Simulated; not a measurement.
# Yb2Sb2Re4, r2SCAN: a self-consistent calculation at fixed positions

Program: an electronic-structure code (development build), plane waves with its own PAW datasets. The cell is a known structure type with other elements put in, then strained and with its atoms displaced. It was generated, and needn't be a real material.

## Input

Lengths are in Å, energies in eV and positions fractional. Keys for the starting density, mixing and convergence are left out.

```yaml
crystal:
  lattice:
    - [4.516607, -0.093621, -0.034315]
    - [2.372879, -5.477689, -0.017467]
    - [0.05796, -0.000427, -7.563221]
  atoms:
    - { symbol: Yb, position: [0.456765, 0.120956, 0.692988] }
    - { symbol: Yb, position: [0.523145, 0.917073, 0.252101] }
    - { symbol: Sb, position: [0.73178, 0.563409, 0.70952] }
    - { symbol: Sb, position: [0.346663, 0.482515, 0.274544] }
    - { symbol: Re, position: [0.143206, 0.708567, 0.936607] }
    - { symbol: Re, position: [0.808237, 0.382175, 0.432396] }
    - { symbol: Re, position: [0.864355, 0.280759, 0.062652] }
    - { symbol: Re, position: [0.262343, 0.699834, 0.577184] }
kpoints:
  mp_grid: { grid: [5, 4, 3], shift: [0.5, 0.0, 0.0] }
magnetization:
  spin_polarized: false
scf:
  occupations: { method: fermi_dirac, width: 0.0355 }
  lower_state_search: standard
hamiltonian:
  pseudopotentials: { kind: paw }
  xc: r2scan
basis:
  ecutwfc: 500
```

## Result

- Free energy: -84122.7432 eV per cell, -10515.3429 eV per atom (its zero depends on the PAW datasets)
- Energy extrapolated to zero smearing: -84122.7188 eV per cell
- Valence electrons: 138
- k-points at the start of the run: 31
- Spin: not polarised

Electrons near each atom are the smooth valence density's integral over a sphere (radii in Å: Yb 1.40, Sb 1.40, Re 1.40). The spheres may overlap, only waves up to 11 Å⁻¹ are summed, and the values aren't ionic charges.

| Atom | Electrons |
|---|---|
| Yb 1 | 21.97 |
| Yb 2 | 21.98 |
| Sb 3 | 13.95 |
| Sb 4 | 13.70 |
| Re 5 | 13.23 |
| Re 6 | 14.11 |
| Re 7 | 13.24 |
| Re 8 | 14.06 |

Long-wave Fourier components of the smooth valence density, as its integral over the cell times exp(-iG·r), in electrons:

| h k l | d, Å | Re | Im |
|---|---|---|---|
| 0 0 1 | 7.563 | -13.0 | -0.90 |
| 0 1 0 | 5.427 | -9.00 | 2.71 |
| 0 1 -1 | 4.410 | 4.89 | 2.15 |
| 0 1 1 | 4.409 | 5.61 | -0.16 |
| 1 1 0 | 4.231 | -4.81 | -6.56 |
| 1 0 0 | 4.107 | -28.1 | -1.45 |
| 0 0 2 | 3.781 | -24.8 | -14.3 |
| 1 1 1 | 3.715 | -2.31 | 2.02 |
| 1 1 -1 | 3.670 | 12.1 | 7.61 |
| 1 0 1 | 3.631 | 20.0 | 4.70 |
| 1 0 -1 | 3.588 | 13.2 | -3.80 |
| 0 1 -2 | 3.103 | -9.51 | 8.03 |
| 0 1 2 | 3.102 | -22.7 | -10.4 |
| 1 2 0 | 2.882 | -38.2 | 11.0 |

This state isn't known to be the ground state.
